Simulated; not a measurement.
# Si2Cu2Lu2, PBE: a self-consistent calculation at fixed positions

Program: an electronic-structure code (development build), plane waves with its own PAW datasets. The cell is strained, with displaced atoms. It was generated, and needn't be a real material.

## Input

Lengths are in Å, energies in eV and positions fractional. Keys for the starting density, mixing and convergence are left out.

```yaml
crystal:
  lattice:
    - [2.058032, 3.583156, -0.02542]
    - [-2.091219, 3.602316, -0.01026]
    - [-0.025842, -0.035115, 7.061727]
  atoms:
    - { symbol: Si, position: [0.350287, 0.326212, 0.749371] }
    - { symbol: Si, position: [0.665415, 0.665329, 0.239626] }
    - { symbol: Cu, position: [0.323753, 0.354809, 0.250045] }
    - { symbol: Cu, position: [0.650201, 0.678858, 0.746015] }
    - { symbol: Lu, position: [0.023793, 0.99651, 0.994809] }
    - { symbol: Lu, position: [0.999747, 0.008779, 0.498681] }
kpoints:
  mp_grid: { grid: [5, 5, 3], shift: [0.0, 0.5, 0.0] }
magnetization:
  spin_polarized: false
scf:
  occupations: { method: fermi_dirac }
  lower_state_search: "off"
hamiltonian:
  pseudopotentials: { kind: paw }
  xc: pbe
basis:
  ecutwfc: 420
```

## Result

- Free energy: -43990.5157 eV per cell, -7331.7526 eV per atom (its zero depends on the PAW datasets)
- Energy extrapolated to zero smearing: -43990.4844 eV per cell
- Valence electrons: 96
- k-points at the start of the run: 38
- Spin: not polarised

Electrons near each atom are the smooth valence density's integral over a sphere (radii in Å: Si 1.40, Cu 1.40, Lu 1.40). The spheres may overlap, only waves up to 11 Å⁻¹ are summed, and the values aren't ionic charges.

| Atom | Electrons |
|---|---|
| Si 1 | 3.53 |
| Si 2 | 3.51 |
| Cu 3 | 18.82 |
| Cu 4 | 18.84 |
| Lu 5 | 22.91 |
| Lu 6 | 22.89 |

Long-wave Fourier components of the smooth valence density, as the integral over the cell of the density times exp(-iG·r), in electrons:

| h k l | d, Å | Re | Im |
|---|---|---|---|
| 0 0 1 | 7.061 | -0.26 | 0.56 |
| 0 1 0 | 3.607 | 19.7 | 1.07 |
| 1 1 0 | 3.592 | 21.7 | -3.05 |
| 1 0 0 | 3.579 | 19.4 | -4.03 |
| 0 0 2 | 3.531 | 3.06 | 0.53 |
| 1 1 -1 | 3.215 | -24.4 | -0.92 |
| 0 1 1 | 3.214 | -22.9 | 4.34 |
| 0 1 -1 | 3.211 | 23.2 | -2.08 |
| 1 0 -1 | 3.207 | 23.2 | -1.12 |
| 1 1 1 | 3.189 | 24.4 | -1.23 |
| 1 0 1 | 3.178 | -23.2 | -4.68 |
| 1 1 -2 | 2.531 | 43.7 | -4.68 |
| 1 0 -2 | 2.528 | 44.0 | -2.81 |
| 0 1 2 | 2.525 | 45.7 | -0.38 |

This state isn't known to be the ground state.
